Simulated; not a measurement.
# ErAs, r2SCAN: a self-consistent calculation at fixed positions

Program: an electronic-structure code (development build), plane waves with its own PAW datasets. The cell matches entry 9008627 of the Crystallography Open Database, at 1.029 times its volume per atom.

## Input

Lengths are in Å, energies in eV and positions fractional. Keys for the starting density, mixing and convergence are left out.

```yaml
crystal:
  lattice:
    - [0.0, 2.893328, 2.893328]
    - [2.893328, 0.0, 2.893328]
    - [2.893328, 2.893328, 0.0]
  atoms:
    - { symbol: Er, position: [0.0, 0.0, 0.0] }
    - { symbol: As, position: [0.5, 0.5, 0.5] }
kpoints:
  mp_grid: { grid: [5, 5, 5], shift: [0.0, 0.0, 0.0] }
magnetization:
  spin_polarized: false
scf:
  occupations: { method: fermi_dirac, width: 0.0331 }
hamiltonian:
  pseudopotentials: { kind: paw }
  xc: r2scan
basis:
  ecutwfc: 500
```

## Result

- Free energy: -16964.0666 eV per cell, -8482.0333 eV per atom (its zero depends on the PAW datasets)
- Energy extrapolated to zero smearing: -16964.0215 eV per cell
- Valence electrons: 37
- k-points at the start of the run: 63 (the crystal's symmetry wasn't imposed)
- Spin: not polarised

Electrons near each atom are the smooth valence density's integral over a sphere (radii in Å: Er 1.40, As 1.40). The spheres may overlap, only waves up to 11 Å⁻¹ are summed, and the values aren't ionic charges.

| Atom | Electrons |
|---|---|
| Er 1 | 19.92 |
| As 2 | 14.24 |

Long-wave Fourier components of the smooth valence density, as its integral over the cell times exp(-iG·r), in electrons:

| h k l | d, Å | Re | Im |
|---|---|---|---|
| 0 0 1 | 3.341 | 4.61 | 0.00 |
| 0 1 0 | 3.341 | 4.61 | 0.00 |
| 1 0 0 | 3.341 | 4.61 | 0.00 |
| 1 1 1 | 3.341 | 4.61 | 0.00 |
| 0 1 1 | 2.893 | 24.0 | 0.00 |
| 1 0 1 | 2.893 | 24.0 | 0.00 |
| 1 1 0 | 2.893 | 24.0 | 0.00 |
| 0 1 -1 | 2.046 | 17.8 | 0.00 |
| 1 0 -1 | 2.046 | 17.8 | 0.00 |
| 1 1 2 | 2.046 | 17.8 | 0.00 |
| 1 -1 0 | 2.046 | 17.8 | 0.00 |
| 1 2 1 | 2.046 | 17.8 | 0.00 |
| 2 1 1 | 2.046 | 17.8 | 0.00 |
| 0 1 2 | 1.745 | 2.52 | 0.00 |

This state isn't known to be the ground state.
